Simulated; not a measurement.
# OCH4, r2SCAN: a self-consistent calculation at fixed positions

Program: an electronic-structure code (development build), plane waves with its own PAW datasets. The system is an isolated atom, molecule or cluster in a periodic box.

## Input

Lengths are in Å, energies in eV and positions fractional. Keys for the starting density, mixing and convergence are left out.

```yaml
crystal:
  lattice:
    - [12.344985, 0.0, 0.0]
    - [0.0, 11.83246, 0.0]
    - [0.0, 0.0, 11.726059]
  atoms:
    - { symbol: O, position: [0.532847113, 0.425303815, 0.583231053] }
    - { symbol: C, position: [0.484801498, 0.502383737, 0.502740807] }
    - { symbol: H, position: [0.604126106, 0.413021236, 0.555079236] }
    - { symbol: H, position: [0.395873894, 0.496173859, 0.511690146] }
    - { symbol: H, position: [0.507830669, 0.586978764, 0.520735609] }
    - { symbol: H, position: [0.506044787, 0.478559267, 0.416768947] }
kpoints:
  mp_grid: { grid: [1, 1, 1], shift: [0.0, 0.0, 0.0] }
magnetization:
  spin_polarized: false
scf:
  occupations: { method: fermi_dirac }
  lower_state_search: "off"
hamiltonian:
  pseudopotentials: { kind: paw }
  xc: r2scan
basis:
  ecutwfc: 500
```

## Result

- Free energy: -883.8232 eV per cell, -147.3039 eV per atom (its zero depends on the PAW datasets)
- Energy extrapolated to zero smearing: -883.8232 eV per cell
- Valence electrons: 14
- k-points at the start of the run: 1
- Spin: not polarised

Electrons near each atom are the smooth valence density's integral over a sphere (radii in Å: O 0.95, C 1.06, H 0.66). The spheres may overlap, only waves up to 11 Å⁻¹ are summed, and the values aren't ionic charges.

| Atom | Electrons |
|---|---|
| O 1 | 5.98 |
| C 2 | 4.74 |
| H 3 | 1.11 |
| H 4 | 0.87 |
| H 5 | 0.93 |
| H 6 | 0.91 |

Long-wave Fourier components of the smooth valence density, as its integral over the cell times exp(-iG·r), in electrons:

| h k l | d, Å | Re | Im |
|---|---|---|---|
| 1 0 0 | 12.345 | -13.2 | 0.86 |
| 0 1 0 | 11.832 | -12.7 | -2.81 |
| 0 0 1 | 11.726 | -12.6 | 3.17 |
| 1 1 0 | 8.542 | 12.7 | 1.98 |
| 1 -1 0 | 8.542 | 11.2 | -3.27 |
| 1 0 1 | 8.502 | 11.1 | -3.61 |
| 1 0 -1 | 8.502 | 12.5 | 2.34 |
| 0 1 1 | 8.329 | 12.8 | -0.38 |
| 0 1 -1 | 8.329 | 9.99 | 5.03 |
| 1 1 1 | 6.904 | -12.1 | 1.17 |
| 1 1 -1 | 6.904 | -10.7 | -4.60 |
| 1 -1 1 | 6.904 | -8.12 | 4.82 |
| 1 -1 -1 | 6.904 | -12.0 | 0.43 |
| 2 0 0 | 6.173 | 11.0 | -1.64 |

This state isn't known to be the ground state.
